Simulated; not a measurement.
# O8Ta2In2, a composed functional: a self-consistent calculation at fixed positions

Program: an electronic-structure code (development build), plane waves with its own PAW datasets. The cell matches entry 4329321 of the Crystallography Open Database, at 0.989 times its volume per atom.

## Input

Lengths are in Å, energies in eV and positions fractional. Keys for the starting density, mixing and convergence are left out.

```yaml
crystal:
  lattice:
    - [4.812316, 0.0, 0.0]
    - [0.0, 5.753688, 0.0]
    - [-0.127784, 0.0, 5.136408]
  atoms:
    - { symbol: O, position: [0.23977, 0.11908, 0.59863] }
    - { symbol: O, position: [0.76023, 0.11908, 0.90137] }
    - { symbol: O, position: [0.76023, 0.88092, 0.40137] }
    - { symbol: O, position: [0.23977, 0.88092, 0.09863] }
    - { symbol: O, position: [0.28482, 0.39701, 0.06319] }
    - { symbol: O, position: [0.71518, 0.39701, 0.43681] }
    - { symbol: O, position: [0.71518, 0.60299, 0.93681] }
    - { symbol: O, position: [0.28482, 0.60299, 0.56319] }
    - { symbol: Ta, position: [0.5, 0.67397, 0.25] }
    - { symbol: Ta, position: [0.5, 0.32603, 0.75] }
    - { symbol: In, position: [0.0, 0.17845, 0.25] }
    - { symbol: In, position: [0.0, 0.82155, 0.75] }
kpoints:
  mp_grid: { grid: [4, 3, 4], shift: [0.0, 0.5, 0.5] }
magnetization:
  spin_polarized: false
scf:
  occupations: { method: methfessel_paxton, width: 0.0221 }
  lower_state_search: "off"
hamiltonian:
  pseudopotentials: { kind: paw }
  xc: { exchange: slater, correlation: pbe }
basis:
  ecutwfc: 420
```

## Result

- Free energy: -34386.7705 eV per cell, -2865.5642 eV per atom (its zero depends on the PAW datasets)
- Energy extrapolated to zero smearing: -34386.7705 eV per cell
- Valence electrons: 100
- k-points at the start of the run: 16
- Spin: not polarised

Electrons near each atom are the smooth valence density's integral over a sphere (radii in Å: O 0.95, Ta 1.40, In 1.40). The spheres may overlap, only waves up to 11 Å⁻¹ are summed, and the values aren't ionic charges.

| Atom | Electrons |
|---|---|
| O 1 | 5.71 |
| O 2 | 5.71 |
| O 3 | 5.71 |
| O 4 | 5.71 |
| O 5 | 5.72 |
| O 6 | 5.72 |
| O 7 | 5.72 |
| O 8 | 5.72 |
| Ta 9 | 12.08 |
| Ta 10 | 12.08 |
| In 11 | 11.71 |
| In 12 | 11.71 |

Long-wave Fourier components of the smooth valence density, as its integral over the cell times exp(-iG·r), in electrons:

| h k l | d, Å | Re | Im |
|---|---|---|---|
| 0 1 0 | 5.754 | -1.55 | 0.00 |
| 1 0 0 | 4.811 | -2.08 | 0.00 |
| 0 1 1 | 3.832 | 1.60 | 0.00 |
| 0 1 -1 | 3.832 | -1.60 | 0.00 |
| 1 1 0 | 3.691 | 19.1 | 0.00 |
| 1 -1 0 | 3.691 | 19.1 | 0.00 |
| 1 1 -1 | 3.025 | 23.8 | 0.00 |
| 1 -1 -1 | 3.025 | -23.8 | 0.00 |
| 1 1 1 | 2.970 | -23.0 | 0.00 |
| 1 -1 1 | 2.970 | 23.0 | 0.00 |
| 0 2 0 | 2.877 | -10.1 | 0.00 |
| 0 0 2 | 2.568 | -7.30 | 0.00 |
| 0 2 1 | 2.510 | -3.62 | 0.00 |
| 0 2 -1 | 2.510 | 3.62 | 0.00 |

This state isn't known to be the ground state.
